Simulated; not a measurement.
# Cd, r2SCAN: a self-consistent calculation at fixed positions

Program: an electronic-structure code (development build), plane waves with its own PAW datasets. The system is an isolated atom, molecule or cluster in a periodic box.

## Input

Lengths are in Å, energies in eV and positions fractional. Keys for the starting density, mixing and convergence are left out.

```yaml
crystal:
  lattice:
    - [10.053653, 0.0, 0.0]
    - [0.0, 10.044525, 0.0]
    - [0.0, 0.0, 8.927929]
  atoms:
    - { symbol: Cd, position: [0.057077, 0.091375, 0.039431] }
kpoints:
  mp_grid: { grid: [1, 1, 1], shift: [0.0, 0.0, 0.0] }
magnetization:
  spin_polarized: false
scf:
  occupations: { method: fermi_dirac }
  lower_state_search: "off"
hamiltonian:
  pseudopotentials: { kind: paw }
  xc: r2scan
basis:
  ecutwfc: 500
```

## Result

- Free energy: -8267.1148 eV per cell, -8267.1148 eV per atom (its zero depends on the PAW datasets)
- Energy extrapolated to zero smearing: -8267.1148 eV per cell
- Valence electrons: 20
- k-points at the start of the run: 1
- Spin: not polarised

Electrons near each atom are the smooth valence density's integral over a sphere (radii in Å: Cd 1.40). The spheres may overlap, only waves up to 11 Å⁻¹ are summed, and the values aren't ionic charges.

| Atom | Electrons |
|---|---|
| Cd 1 | 18.60 |

Long-wave Fourier components of the smooth valence density, as its integral over the cell times exp(-iG·r), in electrons:

| h k l | d, Å | Re | Im |
|---|---|---|---|
| 1 0 0 | 10.054 | 18.0 | -6.73 |
| 0 1 0 | 10.044 | 16.1 | -10.4 |
| 0 0 1 | 8.928 | 18.4 | -4.65 |
| 1 1 0 | 7.106 | 11.0 | -14.8 |
| 1 -1 0 | 7.106 | 18.0 | 3.94 |
| 1 0 1 | 6.676 | 15.0 | -10.4 |
| 1 0 -1 | 6.676 | 18.1 | -2.02 |
| 0 1 1 | 6.673 | 12.4 | -13.3 |
| 0 1 -1 | 6.673 | 17.3 | -5.84 |
| 1 1 1 | 5.560 | 6.68 | -16.2 |
| 1 1 -1 | 5.560 | 13.6 | -11.1 |
| 1 -1 1 | 5.560 | 17.5 | -0.57 |
| 1 -1 -1 | 5.560 | 15.7 | 7.84 |
| 2 0 0 | 5.027 | 12.9 | -11.2 |

This state isn't known to be the ground state.
